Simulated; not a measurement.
# F12Sb2Cd, a composed functional: a self-consistent calculation at fixed positions

Program: an electronic-structure code (development build), plane waves with its own PAW datasets. The cell is a known structure type with other elements put in, then strained and with its atoms displaced. It was generated, and needn't be a real material.

## Input

Lengths are in Å, energies in eV and positions fractional. Keys for the starting density, mixing and convergence are left out.

```yaml
crystal:
  lattice:
    - [4.651333, 0.016007, 0.072294]
    - [-2.140835, 4.285199, -0.03394]
    - [-1.355915, -3.041743, 7.486239]
  atoms:
    - { symbol: F, position: [0.335069, 0.871716, 0.5348] }
    - { symbol: Sb, position: [0.922355, 0.62736, 0.400401] }
    - { symbol: Sb, position: [0.569458, 0.259873, 0.892873] }
    - { symbol: F, position: [0.192873, 0.019765, 0.78238] }
    - { symbol: F, position: [0.799154, 0.856752, 0.513746] }
    - { symbol: F, position: [0.455599, 0.485878, 0.000168] }
    - { symbol: F, position: [0.657492, 0.479139, 0.763101] }
    - { symbol: F, position: [0.668725, 0.026742, 0.769121] }
    - { symbol: F, position: [0.001313, 0.38374, 0.2685] }
    - { symbol: F, position: [0.513975, 0.371874, 0.267922] }
    - { symbol: F, position: [0.521913, 0.050703, 0.021391] }
    - { symbol: F, position: [0.94704, 0.824888, 0.27564] }
    - { symbol: F, position: [0.96222, 0.507234, 0.008224] }
    - { symbol: Cd, position: [0.99577, 0.002454, 0.997497] }
    - { symbol: F, position: [0.826228, 0.390271, 0.511858] }
kpoints:
  mp_grid: { grid: [5, 5, 3], shift: [0.0, 0.0, 0.5] }
magnetization:
  spin_polarized: false
scf:
  occupations: { method: fermi_dirac }
  lower_state_search: "off"
hamiltonian:
  pseudopotentials: { kind: paw }
  xc: { exchange: { rpbe: 0.3, pbe: 0.7 }, correlation: pbe }
basis:
  ecutwfc: 420
```

## Result

- Free energy: -30903.4574 eV per cell, -2060.2305 eV per atom (its zero depends on the PAW datasets)
- Energy extrapolated to zero smearing: -30903.4574 eV per cell
- Valence electrons: 134
- k-points at the start of the run: 38
- Spin: not polarised

Electrons near each atom are the smooth valence density's integral over a sphere (radii in Å: F 0.96, Sb 1.40, Cd 1.40). The spheres may overlap, only waves up to 11 Å⁻¹ are summed, and the values aren't ionic charges.

| Atom | Electrons |
|---|---|
| F 1 | 6.96 |
| Sb 2 | 20.22 |
| Sb 3 | 21.45 |
| F 4 | 7.20 |
| F 5 | 7.08 |
| F 6 | 7.19 |
| F 7 | 7.01 |
| F 8 | 7.13 |
| F 9 | 7.12 |
| F 10 | 6.99 |
| F 11 | 7.09 |
| F 12 | 7.16 |
| F 13 | 7.09 |
| Cd 14 | 18.68 |
| F 15 | 7.07 |

Long-wave Fourier components of the smooth valence density, as the integral over the cell of the density times exp(-iG·r), in electrons:

| h k l | d, Å | Re | Im |
|---|---|---|---|
| 0 0 1 | 7.506 | 17.8 | 1.95 |
| 0 1 -1 | 4.234 | 4.27 | -39.6 |
| 1 0 -1 | 4.066 | -6.43 | 14.8 |
| 1 -1 0 | 4.002 | 2.38 | -33.7 |
| 0 1 0 | 3.979 | 4.44 | -5.71 |
| 1 0 0 | 3.960 | 12.4 | 23.7 |
| 0 0 2 | 3.753 | 21.0 | 22.9 |
| 1 -1 1 | 3.625 | 15.3 | -1.72 |
| 0 1 -2 | 3.452 | 4.05 | 15.1 |
| 1 -1 -1 | 3.444 | 12.2 | 3.27 |
| 1 0 -2 | 3.284 | 18.6 | -0.58 |
| 1 0 1 | 3.123 | -8.88 | -24.0 |
| 0 1 1 | 3.071 | 18.9 | -4.65 |
| 1 -1 2 | 2.826 | 14.9 | 3.41 |

This state isn't known to be the ground state.
